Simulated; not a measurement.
# Te6Si2Pd6, r2SCAN: a self-consistent calculation at fixed positions

Program: an electronic-structure code (development build), plane waves with its own PAW datasets. The cell is a known structure type with other elements put in, at an estimated volume. It was generated, and needn't be a real material.

## Input

Lengths are in Å, energies in eV and positions fractional. Keys for the starting density, mixing and convergence are left out.

```yaml
crystal:
  lattice:
    - [4.31815684, 6.09382594, 0.0]
    - [4.31815684, -6.09382594, 0.0]
    - [3.65819258, 0.0, -7.07549544]
  atoms:
    - { symbol: Te, position: [0.6384, 0.6384, 0.1225] }
    - { symbol: Te, position: [0.3616, 0.3616, 0.8775] }
    - { symbol: Si, position: [0.8923, 0.8923, 0.1395] }
    - { symbol: Si, position: [0.1077, 0.1077, 0.8605] }
    - { symbol: Pd, position: [0.5, 0.0, 0.0] }
    - { symbol: Pd, position: [0.0, 0.5, 0.0] }
    - { symbol: Pd, position: [0.7896, 0.7896, 0.6775] }
    - { symbol: Pd, position: [0.2104, 0.2104, 0.3225] }
    - { symbol: Pd, position: [0.3405, 0.6595, 0.5] }
    - { symbol: Pd, position: [0.6595, 0.3405, 0.5] }
    - { symbol: Te, position: [0.0527, 0.7521, 0.2965] }
    - { symbol: Te, position: [0.2479, 0.9473, 0.7035] }
    - { symbol: Te, position: [0.9473, 0.2479, 0.7035] }
    - { symbol: Te, position: [0.7521, 0.0527, 0.2965] }
kpoints:
  mp_grid: { grid: [3, 3, 3], shift: [0.0, 0.0, 0.0] }
magnetization:
  spin_polarized: false
scf:
  occupations: { method: cold, width: 0.2358 }
  lower_state_search: "off"
hamiltonian:
  pseudopotentials: { kind: paw }
  xc: r2scan
basis:
  ecutwfc: 500
```

## Result

- Free energy: -85153.3711 eV per cell, -6082.3837 eV per atom (its zero depends on the PAW datasets)
- Energy extrapolated to zero smearing: -85153.3844 eV per cell
- Valence electrons: 212
- k-points at the start of the run: 10
- Spin: not polarised

Electrons near each atom are the smooth valence density's integral over a sphere (radii in Å: Te 1.40, Si 1.40, Pd 1.40). The spheres may overlap, only waves up to 11 Å⁻¹ are summed, and the values aren't ionic charges.

| Atom | Electrons |
|---|---|
| Te 1 | 14.16 |
| Te 2 | 14.16 |
| Si 3 | 4.47 |
| Si 4 | 4.47 |
| Pd 5 | 16.92 |
| Pd 6 | 16.92 |
| Pd 7 | 16.92 |
| Pd 8 | 16.92 |
| Pd 9 | 16.95 |
| Pd 10 | 16.95 |
| Te 11 | 14.19 |
| Te 12 | 14.19 |
| Te 13 | 14.19 |
| Te 14 | 14.19 |

Long-wave Fourier components of the smooth valence density, as its integral over the cell times exp(-iG·r), in electrons:

| h k l | d, Å | Re | Im |
|---|---|---|---|
| 0 0 1 | 7.075 | -6.46 | 0.00 |
| 0 1 0 | 6.492 | 3.97 | 0.00 |
| 1 0 0 | 6.492 | 3.97 | 0.00 |
| 0 1 1 | 6.111 | 3.61 | 0.00 |
| 1 0 1 | 6.111 | 3.61 | 0.00 |
| 1 -1 0 | 6.094 | 2.61 | 0.00 |
| 1 -1 1 | 4.617 | -5.02 | 0.00 |
| 1 -1 -1 | 4.617 | -5.02 | 0.00 |
| 1 1 1 | 4.300 | -35.8 | 0.00 |
| 0 1 -1 | 4.061 | -7.79 | 0.00 |
| 1 0 -1 | 4.061 | -7.79 | 0.00 |
| 1 1 0 | 3.836 | -11.8 | 0.00 |
| 0 1 2 | 3.786 | -5.75 | 0.00 |
| 1 0 2 | 3.786 | -5.75 | 0.00 |

This state isn't known to be the ground state.
